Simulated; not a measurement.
# Cl2Ni2, PBE: a self-consistent calculation at fixed positions

Program: an electronic-structure code (development build), plane waves with its own PAW datasets. The cell is a known structure type with other elements put in, at an estimated volume. It was generated, and needn't be a real material.

## Input

Lengths are in Å, energies in eV and positions fractional. Keys for the starting density, mixing and convergence are left out.

```yaml
crystal:
  lattice:
    - [1.888174, 3.27041, 0.0]
    - [-1.888174, 3.27041, 0.0]
    - [0.0, 0.0, 5.158612]
  atoms:
    - { symbol: Cl, position: [0.0, 0.0, 0.0] }
    - { symbol: Cl, position: [0.0, 0.0, 0.5] }
    - { symbol: Ni, position: [0.3333, 0.3334, 0.25] }
    - { symbol: Ni, position: [0.6666, 0.6667, 0.75] }
kpoints:
  mp_grid: { grid: [6, 6, 4], shift: [0.0, 0.0, 0.0] }
magnetization:
  spin_polarized: false
scf:
  occupations: { method: gaussian, width: 0.1639 }
  lower_state_search: "off"
hamiltonian:
  pseudopotentials: { kind: paw }
  xc: pbe
basis:
  ecutwfc: 420
```

## Result

- Free energy: -13835.8581 eV per cell, -3458.9645 eV per atom (its zero depends on the PAW datasets)
- Energy extrapolated to zero smearing: -13835.8109 eV per cell
- Valence electrons: 50
- k-points at the start of the run: 39
- Spin: not polarised

Electrons near each atom are the smooth valence density's integral over a sphere (radii in Å: Cl 1.28, Ni 1.38). The spheres may overlap, only waves up to 11 Å⁻¹ are summed, and the values aren't ionic charges.

| Atom | Electrons |
|---|---|
| Cl 1 | 6.33 |
| Cl 2 | 6.33 |
| Ni 3 | 17.26 |
| Ni 4 | 17.26 |

Long-wave Fourier components of the smooth valence density, as its integral over the cell times exp(-iG·r), in electrons:

| h k l | d, Å | Re | Im |
|---|---|---|---|
| 0 1 0 | 3.270 | -6.41 | 0.00 |
| 1 0 0 | 3.270 | -6.41 | 0.00 |
| 1 1 0 | 3.270 | -6.40 | 0.00 |
| 0 1 1 | 2.762 | -22.6 | 0.01 |
| 0 1 -1 | 2.762 | 22.6 | -0.01 |
| 1 0 1 | 2.762 | -22.6 | -0.01 |
| 1 0 -1 | 2.762 | 22.6 | 0.01 |
| 1 1 1 | 2.762 | 22.6 | 0.00 |
| 1 1 -1 | 2.762 | -22.6 | 0.00 |
| 0 0 2 | 2.579 | -19.8 | 0.00 |
| 0 1 2 | 2.025 | 13.6 | 0.00 |
| 0 1 -2 | 2.025 | 13.6 | 0.00 |
| 1 0 2 | 2.025 | 13.6 | 0.00 |
| 1 0 -2 | 2.025 | 13.6 | 0.00 |

This state isn't known to be the ground state.
